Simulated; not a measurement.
# Zn3P, a composed functional: a self-consistent calculation at fixed positions

Program: an electronic-structure code (development build), plane waves with its own PAW datasets. The cell is a known structure type with other elements put in, at an estimated volume. It was generated, and needn't be a real material.

## Input

Lengths are in Å, energies in eV and positions fractional. Keys for the starting density, mixing and convergence are left out.

```yaml
crystal:
  lattice:
    - [3.891979, 0.0, 0.0]
    - [0.0, 3.891979, 0.0]
    - [0.0, 0.0, 3.891979]
  atoms:
    - { symbol: Zn, position: [0.0, 0.5, 0.5] }
    - { symbol: Zn, position: [0.5, 0.0, 0.5] }
    - { symbol: Zn, position: [0.5, 0.5, 0.0] }
    - { symbol: P, position: [0.0, 0.0, 0.0] }
kpoints:
  mp_grid: { grid: [5, 5, 5], shift: [0.5, 0.5, 0.5] }
magnetization:
  spin_polarized: false
scf:
  occupations: { method: fermi_dirac, width: 0.1048 }
  lower_state_search: "off"
hamiltonian:
  pseudopotentials: { kind: paw }
  xc: { exchange: rpbe, correlation: pbe }
basis:
  ecutwfc: 420
```

## Result

- Free energy: -10731.4238 eV per cell, -2682.8560 eV per atom (its zero depends on the PAW datasets)
- Energy extrapolated to zero smearing: -10731.4004 eV per cell
- Valence electrons: 41
- k-points at the start of the run: 10
- Spin: not polarised

Electrons near each atom are the smooth valence density's integral over a sphere (radii in Å: Zn 1.40, P 1.39). The spheres may overlap, only waves up to 11 Å⁻¹ are summed, and the values aren't ionic charges.

| Atom | Electrons |
|---|---|
| Zn 1 | 11.32 |
| Zn 2 | 11.32 |
| Zn 3 | 11.32 |
| P 4 | 4.40 |

Long-wave Fourier components of the smooth valence density, as its integral over the cell times exp(-iG·r), in electrons:

| h k l | d, Å | Re | Im |
|---|---|---|---|
| 0 0 1 | 3.892 | -6.81 | 0.00 |
| 0 1 0 | 3.892 | -6.81 | 0.00 |
| 1 0 0 | 3.892 | -6.81 | 0.00 |
| 0 1 1 | 2.752 | -6.57 | 0.00 |
| 0 1 -1 | 2.752 | -6.57 | 0.00 |
| 1 0 1 | 2.752 | -6.57 | 0.00 |
| 1 0 -1 | 2.752 | -6.57 | 0.00 |
| 1 1 0 | 2.752 | -6.57 | 0.00 |
| 1 -1 0 | 2.752 | -6.57 | 0.00 |
| 1 1 1 | 2.247 | 21.6 | 0.00 |
| 1 1 -1 | 2.247 | 21.6 | 0.00 |
| 1 -1 1 | 2.247 | 21.6 | 0.00 |
| 1 -1 -1 | 2.247 | 21.6 | 0.00 |
| 0 0 2 | 1.946 | 18.9 | 0.00 |

This state isn't known to be the ground state.
